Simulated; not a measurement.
# GdCo3B, PBE: a self-consistent calculation at fixed positions

Program: an electronic-structure code (development build), plane waves with its own PAW datasets. The cell is a known structure type with other elements put in, at an estimated volume. It was generated, and needn't be a real material.

## Input

Lengths are in Å, energies in eV and positions fractional. Keys for the starting density, mixing and convergence are left out.

```yaml
crystal:
  lattice:
    - [3.993653, 0.0, 0.0]
    - [0.0, 3.993653, 0.0]
    - [0.0, 0.0, 3.993653]
  atoms:
    - { symbol: Gd, position: [0.0, 0.0, 0.0], spin: 7, spin_axis: [-0.72419, 0.37555, -0.57837] }
    - { symbol: Co, position: [0.0, 0.5, 0.5], spin: 3, spin_axis: [-0.76896, -0.56302, 0.30283] }
    - { symbol: Co, position: [0.5, 0.0, 0.5], spin: 3, spin_axis: [0.53643, -0.82525, 0.17665] }
    - { symbol: Co, position: [0.5, 0.5, 0.0], spin: 3, spin_axis: [-0.18583, 0.80346, 0.56561] }
    - { symbol: B, position: [0.5, 0.5, 0.5] }
kpoints:
  mp_grid: { grid: [5, 5, 5], shift: [0.0, 0.0, 0.0] }
magnetization:
  noncollinear: true
  spin_orbit: false
scf:
  occupations: { method: fermi_dirac, width: 0.0102 }
hamiltonian:
  pseudopotentials: { kind: paw }
  xc: pbe
basis:
  ecutwfc: 420
```

## Result

- Free energy: -24867.9407 eV per cell, -4973.5881 eV per atom (its zero depends on the PAW datasets)
- Energy extrapolated to zero smearing: -24867.9403 eV per cell
- Valence electrons: 72
- k-points at the start of the run: 27
- Spin: spinor wavefunctions
- Total spin moment of the cell: about (-4.3, 2.4, -3.6) μB

Electrons near each atom are the smooth valence density's integral over a sphere (radii in Å: Gd 1.40, Co 1.39, B 1.15). The spheres may overlap, only waves up to 11 Å⁻¹ are summed, and the values aren't ionic charges. The spin moments are the program's own, under a smooth weight round each atom that overlaps its neighbours', so an atom can show some of a neighbour's spin and they needn't add up to the total.

| Atom | Electrons | Spin moment (x, y, z), μB |
|---|---|---|
| Gd 1 | 15.95 | -4.71, 2.65, -3.98 |
| Co 2 | 16.91 | 0.26, -0.14, 0.21 |
| Co 3 | 16.91 | 0.26, -0.14, 0.21 |
| Co 4 | 16.91 | 0.26, -0.14, 0.21 |
| B 5 | 3.28 | 0.01, 0.00, 0.01 |

Long-wave Fourier components of the smooth valence density, as its integral over the cell times exp(-iG·r), in electrons:

| h k l | d, Å | Re | Im |
|---|---|---|---|
| 0 0 1 | 3.994 | -3.32 | 0.00 |
| 0 1 0 | 3.994 | -3.32 | 0.00 |
| 1 0 0 | 3.994 | -3.32 | 0.00 |
| 0 1 1 | 2.824 | -1.09 | 0.00 |
| 0 1 -1 | 2.824 | -1.09 | 0.00 |
| 1 0 1 | 2.824 | -1.09 | 0.00 |
| 1 0 -1 | 2.824 | -1.09 | 0.00 |
| 1 1 0 | 2.824 | -1.09 | 0.00 |
| 1 -1 0 | 2.824 | -1.09 | 0.00 |
| 1 1 1 | 2.306 | 39.2 | 0.00 |
| 1 1 -1 | 2.306 | 39.2 | 0.00 |
| 1 -1 1 | 2.306 | 39.2 | 0.00 |
| 1 -1 -1 | 2.306 | 39.2 | 0.00 |
| 0 0 2 | 1.997 | 35.5 | 0.00 |

This state isn't known to be the ground state.
